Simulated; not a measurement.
# Cu3ZrS4, r2SCAN: a self-consistent calculation at fixed positions

Program: an electronic-structure code (development build), plane waves with its own PAW datasets. The cell is a known structure type with other elements put in, at an estimated volume. It was generated, and needn't be a real material.

## Input

Lengths are in Å, energies in eV and positions fractional. Keys for the starting density, mixing and convergence are left out.

```yaml
crystal:
  lattice:
    - [0.0, 5.18550736, 0.0]
    - [5.18550736, 0.0, 0.0]
    - [2.59275368, 2.59275368, -5.17780317]
  atoms:
    - { symbol: Cu, position: [0.5, 0.5, 0.0] }
    - { symbol: Cu, position: [0.75, 0.25, 0.5] }
    - { symbol: Cu, position: [0.25, 0.75, 0.5] }
    - { symbol: Zr, position: [0.0, 0.0, 0.0] }
    - { symbol: S, position: [0.387, 0.387, 0.736] }
    - { symbol: S, position: [0.613, 0.123, 0.264] }
    - { symbol: S, position: [0.877, 0.877, 0.736] }
    - { symbol: S, position: [0.123, 0.613, 0.264] }
kpoints:
  mp_grid: { grid: [4, 4, 4], shift: [0.0, 0.0, 0.0] }
magnetization:
  spin_polarized: false
scf:
  occupations: { method: methfessel_paxton, width: 0.1761 }
  lower_state_search: "off"
hamiltonian:
  pseudopotentials: { kind: paw }
  xc: r2scan
basis:
  ecutwfc: 500
```

## Result

- Free energy: -27717.5312 eV per cell, -3464.6914 eV per atom (its zero depends on the PAW datasets)
- Energy extrapolated to zero smearing: -27717.5258 eV per cell
- Valence electrons: 93
- k-points at the start of the run: 13
- Spin: not polarised

Electrons near each atom are the smooth valence density's integral over a sphere (radii in Å: Cu 1.40, Zr 1.40, S 1.32). The spheres may overlap, only waves up to 11 Å⁻¹ are summed, and the values aren't ionic charges.

| Atom | Electrons |
|---|---|
| Cu 1 | 18.80 |
| Cu 2 | 19.02 |
| Cu 3 | 19.02 |
| Zr 4 | 10.43 |
| S 5 | 5.74 |
| S 6 | 5.74 |
| S 7 | 5.74 |
| S 8 | 5.74 |

Long-wave Fourier components of the smooth valence density, as its integral over the cell times exp(-iG·r), in electrons:

| h k l | d, Å | Re | Im |
|---|---|---|---|
| 0 0 1 | 5.178 | -9.68 | 0.00 |
| 0 1 0 | 4.637 | -8.59 | 0.00 |
| 0 1 1 | 4.637 | -8.59 | 0.00 |
| 1 0 0 | 4.637 | -8.59 | 0.00 |
| 1 0 1 | 4.637 | -8.59 | 0.00 |
| 1 1 1 | 3.667 | -8.47 | 0.00 |
| 1 -1 0 | 3.667 | -8.47 | 0.00 |
| 1 1 0 | 2.992 | 49.5 | 10.6 |
| 1 1 2 | 2.992 | 49.5 | -10.6 |
| 1 -1 1 | 2.992 | 49.5 | 10.6 |
| 1 -1 -1 | 2.992 | 49.5 | -10.6 |
| 0 1 -1 | 2.873 | -8.44 | 0.00 |
| 1 0 -1 | 2.873 | -8.44 | 0.00 |
| 0 1 2 | 2.873 | -8.44 | 0.00 |

This state isn't known to be the ground state.
